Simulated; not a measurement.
# Cd2W2O8, PBE +U: a self-consistent calculation at fixed positions

Program: an electronic-structure code (development build), plane waves with its own PAW datasets. The cell matches entry 9013913 of the Crystallography Open Database, at 0.970 times its volume per atom.

## Input

Lengths are in Å, energies in eV and positions fractional. Keys for the starting density, mixing and convergence are left out.

```yaml
crystal:
  lattice:
    - [4.97929562, 0.0, 0.0]
    - [0.0, 5.7971036, 0.0]
    - [-0.13137581, 0.0, 5.01706344]
  atoms:
    - { symbol: Cd, position: [0.5, 0.6979, 0.25] }
    - { symbol: Cd, position: [0.5, 0.3021, 0.75] }
    - { symbol: W, position: [0.0, 0.1784, 0.25] }
    - { symbol: W, position: [0.0, 0.8216, 0.75] }
    - { symbol: O, position: [0.203, 0.096, 0.952] }
    - { symbol: O, position: [0.797, 0.096, 0.548] }
    - { symbol: O, position: [0.797, 0.904, 0.048] }
    - { symbol: O, position: [0.203, 0.904, 0.452] }
    - { symbol: O, position: [0.241, 0.371, 0.382] }
    - { symbol: O, position: [0.759, 0.371, 0.118] }
    - { symbol: O, position: [0.759, 0.629, 0.618] }
    - { symbol: O, position: [0.241, 0.629, 0.882] }
kpoints:
  mp_grid: { grid: [4, 3, 4], shift: [0.0, 0.5, 0.5] }
magnetization:
  spin_polarized: true
scf:
  occupations: { method: fermi_dirac }
hamiltonian:
  pseudopotentials: { kind: paw }
  xc: pbe
  hubbard:
    projectors: all-electron-ortho-atomic
    sites: [{ species: W, l: d, u_eff: 2.76 }, { species: O, l: p, u_eff: 6.4 }]
basis:
  ecutwfc: 420
```

## Result

- Free energy: -41793.2452 eV per cell, -3482.7704 eV per atom (its zero depends on the PAW datasets)
- Energy extrapolated to zero smearing: -41793.2452 eV per cell
- Valence electrons: 116
- k-points at the start of the run: 16
- Spin: collinear, with every site's spin moment under 0.01 μB

Electrons near each atom are the smooth valence density's integral over a sphere (radii in Å: Cd 1.40, W 1.40, O 0.95). The spheres may overlap, only waves up to 11 Å⁻¹ are summed, and the values aren't ionic charges.

| Atom | Electrons |
|---|---|
| Cd 1 | 18.69 |
| Cd 2 | 18.69 |
| W 3 | 13.71 |
| W 4 | 13.71 |
| O 5 | 5.90 |
| O 6 | 5.90 |
| O 7 | 5.90 |
| O 8 | 5.90 |
| O 9 | 5.88 |
| O 10 | 5.88 |
| O 11 | 5.88 |
| O 12 | 5.88 |

Long-wave Fourier components of the smooth valence density, as its integral over the cell times exp(-iG·r), in electrons:

| h k l | d, Å | Re | Im |
|---|---|---|---|
| 0 1 0 | 5.797 | 1.38 | 0.00 |
| 1 0 0 | 4.978 | -5.46 | 0.00 |
| 0 1 1 | 3.794 | 6.74 | 0.00 |
| 0 1 -1 | 3.794 | -6.74 | 0.00 |
| 1 1 0 | 3.776 | 21.3 | 0.00 |
| 1 -1 0 | 3.776 | 21.3 | 0.00 |
| 1 1 -1 | 3.046 | 38.3 | 0.00 |
| 1 -1 -1 | 3.046 | -38.3 | 0.00 |
| 1 1 1 | 2.989 | -37.2 | 0.00 |
| 1 -1 1 | 2.989 | 37.2 | 0.00 |
| 0 2 0 | 2.899 | -23.8 | 0.00 |
| 0 2 1 | 2.510 | -8.06 | 0.00 |
| 0 2 -1 | 2.510 | 8.06 | 0.00 |
| 0 0 2 | 2.509 | -20.3 | 0.00 |

This state isn't known to be the ground state.
